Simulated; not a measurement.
# Ru5Eu, PBEsol: a self-consistent calculation at fixed positions

Program: an electronic-structure code (development build), plane waves with its own PAW datasets. The cell is a known structure type with other elements put in, then strained and with its atoms displaced. It was generated, and needn't be a real material.

## Input

Lengths are in Å, energies in eV and positions fractional. Keys for the starting density, mixing and convergence are left out.

```yaml
crystal:
  lattice:
    - [5.327851, 0.007614, 0.041751]
    - [-2.657331, 4.653789, -0.009801]
    - [0.03359, 0.010288, 4.285114]
  atoms:
    - { symbol: Ru, position: [0.287669, 0.64614, 0.022679] }
    - { symbol: Ru, position: [0.69201, 0.307039, 0.007661] }
    - { symbol: Eu, position: [0.995744, 0.989724, 0.017936] }
    - { symbol: Ru, position: [0.514959, 0.998481, 0.521759] }
    - { symbol: Ru, position: [0.500432, 0.502114, 0.508919] }
    - { symbol: Ru, position: [0.981359, 0.494559, 0.491382] }
kpoints:
  mp_grid: { grid: [4, 4, 4], shift: [0.0, 0.5, 0.0] }
magnetization:
  spin_polarized: false
scf:
  occupations: { method: fermi_dirac }
  lower_state_search: "off"
hamiltonian:
  pseudopotentials: { kind: paw }
  xc: pbesol
basis:
  ecutwfc: 420
```

## Result

- Free energy: -37738.9400 eV per cell, -6289.8233 eV per atom (its zero depends on the PAW datasets)
- Energy extrapolated to zero smearing: -37738.4578 eV per cell
- Valence electrons: 97
- k-points at the start of the run: 32
- Spin: not polarised

Electrons near each atom are the smooth valence density's integral over a sphere (radii in Å: Ru 1.40, Eu 1.40). The spheres may overlap, only waves up to 11 Å⁻¹ are summed, and the values aren't ionic charges.

| Atom | Electrons |
|---|---|
| Ru 1 | 15.22 |
| Ru 2 | 15.28 |
| Eu 3 | 14.76 |
| Ru 4 | 15.23 |
| Ru 5 | 15.12 |
| Ru 6 | 15.38 |

Long-wave Fourier components of the smooth valence density, as its integral over the cell times exp(-iG·r), in electrons:

| h k l | d, Å | Re | Im |
|---|---|---|---|
| 0 1 0 | 4.657 | -12.1 | -1.13 |
| 1 0 0 | 4.630 | -7.38 | 2.59 |
| 1 -1 0 | 4.619 | -17.3 | 1.38 |
| 0 0 1 | 4.285 | 0.05 | -2.04 |
| 1 0 1 | 3.170 | 13.1 | -5.29 |
| 0 1 1 | 3.161 | 11.2 | 0.53 |
| 1 -1 1 | 3.159 | 6.52 | 0.30 |
| 0 1 -1 | 3.146 | 9.69 | -2.02 |
| 1 -1 -1 | 3.124 | 5.35 | 0.52 |
| 1 0 -1 | 3.120 | 14.9 | 0.90 |
| 1 1 0 | 2.686 | 16.5 | 3.59 |
| 1 -2 0 | 2.679 | 15.9 | -3.50 |
| 2 -1 0 | 2.664 | 15.1 | -3.84 |
| 0 2 0 | 2.329 | 21.5 | -0.85 |

This state isn't known to be the ground state.
